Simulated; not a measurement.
# Si2EuAu2, r2SCAN: a self-consistent calculation at fixed positions

Program: an electronic-structure code (development build), plane waves with its own PAW datasets. The cell is disordered. It was generated, and needn't be a real material.

## Input

Lengths are in Å, energies in eV and positions fractional. Keys for the starting density, mixing and convergence are left out.

```yaml
crystal:
  lattice:
    - [4.695171, 0.129389, 0.362497]
    - [1.516683, 5.122518, 0.185192]
    - [-0.159747, -0.981126, 4.452324]
  atoms:
    - { symbol: Si, position: [0.832661, 0.669488, 0.543735] }
    - { symbol: Si, position: [0.062349, 0.62859, 0.994956] }
    - { symbol: Eu, position: [0.34785, 0.044642, 0.973412] }
    - { symbol: Au, position: [0.384349, 0.536664, 0.419532] }
    - { symbol: Au, position: [0.881461, 0.160837, 0.517457] }
kpoints:
  mp_grid: { grid: [4, 4, 4], shift: [0.0, 0.0, 0.5] }
magnetization:
  spin_polarized: false
scf:
  occupations: { method: gaussian, width: 0.0107 }
  lower_state_search: standard
hamiltonian:
  pseudopotentials: { kind: paw }
  xc: r2scan
basis:
  ecutwfc: 500
```

## Result

- Free energy: -36378.5014 eV per cell, -7275.7003 eV per atom (its zero depends on the PAW datasets)
- Energy extrapolated to zero smearing: -36378.5012 eV per cell
- Valence electrons: 63
- k-points at the start of the run: 32
- Spin: not polarised

Electrons near each atom are the smooth valence density's integral over a sphere (radii in Å: Si 1.40, Eu 1.40, Au 1.40). The spheres may overlap, only waves up to 11 Å⁻¹ are summed, and the values aren't ionic charges.

| Atom | Electrons |
|---|---|
| Si 1 | 3.53 |
| Si 2 | 3.36 |
| Eu 3 | 14.72 |
| Au 4 | 18.05 |
| Au 5 | 17.90 |

Long-wave Fourier components of the smooth valence density, as its integral over the cell times exp(-iG·r), in electrons:

| h k l | d, Å | Re | Im |
|---|---|---|---|
| 0 1 0 | 4.973 | 2.81 | -9.39 |
| 0 0 1 | 4.464 | -15.6 | -2.83 |
| 1 0 0 | 4.455 | -4.22 | -9.00 |
| 1 1 0 | 4.029 | 14.6 | -2.55 |
| 0 1 -1 | 3.719 | 11.9 | -3.22 |
| 1 0 1 | 3.319 | -10.2 | -6.40 |
| 1 1 -1 | 3.111 | -31.9 | -1.36 |
| 0 1 1 | 3.030 | 15.1 | 12.5 |
| 1 0 -1 | 3.010 | -2.25 | -14.6 |
| 1 -1 0 | 2.886 | 1.13 | 10.5 |
| 1 1 1 | 2.883 | -22.2 | -11.7 |
| 1 -1 1 | 2.653 | -2.52 | -28.8 |
| 1 2 0 | 2.551 | -14.2 | -16.2 |
| 0 2 0 | 2.487 | 10.8 | -17.9 |

This state isn't known to be the ground state.
